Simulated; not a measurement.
# P2Ni2Y, PBE: a self-consistent calculation at fixed positions

Program: an electronic-structure code (development build), plane waves with its own PAW datasets. The cell matches entry 1538586 of the Crystallography Open Database, at 0.977 times its volume per atom.

## Input

Lengths are in Å, energies in eV and positions fractional. Keys for the starting density, mixing and convergence are left out.

```yaml
crystal:
  lattice:
    - [0.0, 3.829287, 0.0]
    - [3.829287, 0.0, 0.0]
    - [1.914644, 1.914644, -4.630074]
  atoms:
    - { symbol: P, position: [0.375, 0.375, 0.25] }
    - { symbol: P, position: [0.625, 0.625, 0.75] }
    - { symbol: Ni, position: [0.75, 0.25, 0.5] }
    - { symbol: Ni, position: [0.25, 0.75, 0.5] }
    - { symbol: "Y", position: [0.0, 0.0, 0.0] }
kpoints:
  mp_grid: { grid: [5, 5, 4], shift: [0.0, 0.0, 0.0] }
magnetization:
  spin_polarized: false
scf:
  occupations: { method: gaussian, width: 0.0149 }
  lower_state_search: "off"
hamiltonian:
  pseudopotentials: { kind: paw }
  xc: pbe
basis:
  ecutwfc: 420
```

## Result

- Free energy: -17044.5576 eV per cell, -3408.9115 eV per atom (its zero depends on the PAW datasets)
- Energy extrapolated to zero smearing: -17044.5575 eV per cell
- Valence electrons: 57
- k-points at the start of the run: 33
- Spin: not polarised

Electrons near each atom are the smooth valence density's integral over a sphere (radii in Å: P 1.39, Ni 1.38, Y 1.40). The spheres may overlap, only waves up to 11 Å⁻¹ are summed, and the values aren't ionic charges.

| Atom | Electrons |
|---|---|
| P 1 | 5.20 |
| P 2 | 5.20 |
| Ni 3 | 18.35 |
| Ni 4 | 18.35 |
| Y 5 | 9.10 |

Long-wave Fourier components of the smooth valence density, as its integral over the cell times exp(-iG·r), in electrons:

| h k l | d, Å | Re | Im |
|---|---|---|---|
| 0 0 1 | 4.630 | -24.0 | 0.00 |
| 0 1 0 | 3.539 | 2.89 | 0.00 |
| 0 1 1 | 3.539 | 2.89 | 0.00 |
| 1 0 0 | 3.539 | 2.89 | 0.00 |
| 1 0 1 | 3.539 | 2.89 | 0.00 |
| 1 1 1 | 2.708 | -18.5 | 0.00 |
| 1 -1 0 | 2.708 | -18.6 | 0.00 |
| 0 1 2 | 2.403 | 5.22 | 0.00 |
| 0 1 -1 | 2.403 | 5.22 | 0.00 |
| 1 0 2 | 2.403 | 5.22 | 0.00 |
| 1 0 -1 | 2.403 | 5.22 | 0.00 |
| 1 1 0 | 2.337 | 27.3 | 0.00 |
| 1 1 2 | 2.337 | 27.3 | 0.00 |
| 1 -1 1 | 2.337 | 27.3 | 0.00 |

This state isn't known to be the ground state.
